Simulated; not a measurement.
# Ta8Al2C6, PBE: a self-consistent calculation at fixed positions

Program: an electronic-structure code (development build), plane waves with its own PAW datasets. The cell is strained, with displaced atoms. It was generated, and needn't be a real material.

## Input

Lengths are in Å, energies in eV and positions fractional. Keys for the starting density, mixing and convergence are left out.

```yaml
crystal:
  lattice:
    - [1.558472, 2.758741, 0.016134]
    - [-1.600952, 2.783267, 0.034954]
    - [-0.145794, 0.228502, 25.05037]
  atoms:
    - { symbol: Ta, position: [0.366242, 0.369027, 0.05556] }
    - { symbol: Ta, position: [0.642191, 0.667703, 0.545776] }
    - { symbol: Ta, position: [0.366287, 0.293398, 0.446869] }
    - { symbol: Ta, position: [0.67411, 0.669392, 0.944017] }
    - { symbol: Ta, position: [0.947608, 0.010593, 0.157846] }
    - { symbol: Ta, position: [0.978671, 0.0523, 0.655115] }
    - { symbol: Ta, position: [0.002676, 0.964894, 0.338516] }
    - { symbol: Ta, position: [0.031291, 0.945231, 0.850539] }
    - { symbol: Al, position: [0.354604, 0.30227, 0.252813] }
    - { symbol: Al, position: [0.702231, 0.670206, 0.742928] }
    - { symbol: C, position: [0.664979, 0.63724, 0.116808] }
    - { symbol: C, position: [0.40611, 0.361501, 0.609871] }
    - { symbol: C, position: [0.63206, 0.663691, 0.38886] }
    - { symbol: C, position: [0.316831, 0.326859, 0.89317] }
    - { symbol: C, position: [0.044393, 0.028491, 0.002321] }
    - { symbol: C, position: [0.97414, 0.027161, 0.505253] }
kpoints:
  mp_grid: { grid: [7, 6, 1], shift: [0.5, 0.5, 0.5] }
magnetization:
  spin_polarized: false
scf:
  occupations: { method: fermi_dirac }
  lower_state_search: "off"
hamiltonian:
  pseudopotentials: { kind: paw }
  xc: pbe
basis:
  ecutwfc: 420
```

## Result

- Free energy: -82044.4516 eV per cell, -5127.7782 eV per atom (its zero depends on the PAW datasets)
- Energy extrapolated to zero smearing: -82044.3449 eV per cell
- Valence electrons: 134
- k-points at the start of the run: 21
- Spin: not polarised

Electrons near each atom are the smooth valence density's integral over a sphere (radii in Å: Ta 1.40, Al 1.40, C 1.06). The spheres may overlap, only waves up to 11 Å⁻¹ are summed, and the values aren't ionic charges.

| Atom | Electrons |
|---|---|
| Ta 1 | 11.33 |
| Ta 2 | 11.67 |
| Ta 3 | 11.33 |
| Ta 4 | 11.49 |
| Ta 5 | 11.55 |
| Ta 6 | 11.52 |
| Ta 7 | 11.33 |
| Ta 8 | 11.52 |
| Al 9 | 2.12 |
| Al 10 | 1.97 |
| C 11 | 4.10 |
| C 12 | 4.06 |
| C 13 | 3.94 |
| C 14 | 4.22 |
| C 15 | 3.92 |
| C 16 | 4.16 |

Long-wave Fourier components of the smooth valence density, as the integral over the cell of the density times exp(-iG·r), in electrons:

| h k l | d, Å | Re | Im |
|---|---|---|---|
| 0 0 1 | 25.046 | 0.07 | -1.34 |
| 0 0 2 | 12.523 | 25.3 | 0.46 |
| 0 0 3 | 8.349 | -1.52 | 2.92 |
| 0 0 4 | 6.261 | -22.3 | 1.51 |
| 0 0 5 | 5.009 | -7.13 | 0.48 |
| 0 0 6 | 4.174 | 15.8 | -1.86 |
| 0 0 7 | 3.578 | -0.89 | -2.82 |
| 0 0 8 | 3.131 | -9.63 | -4.53 |
| 0 0 9 | 2.783 | 0.62 | 5.11 |
| 1 1 0 | 2.770 | 15.4 | 1.68 |
| 0 1 0 | 2.763 | 10.5 | 0.40 |
| 1 1 1 | 2.759 | 4.94 | 1.12 |
| 0 1 1 | 2.752 | -3.57 | 1.63 |
| 1 1 -1 | 2.748 | -4.51 | 2.13 |

This state isn't known to be the ground state.
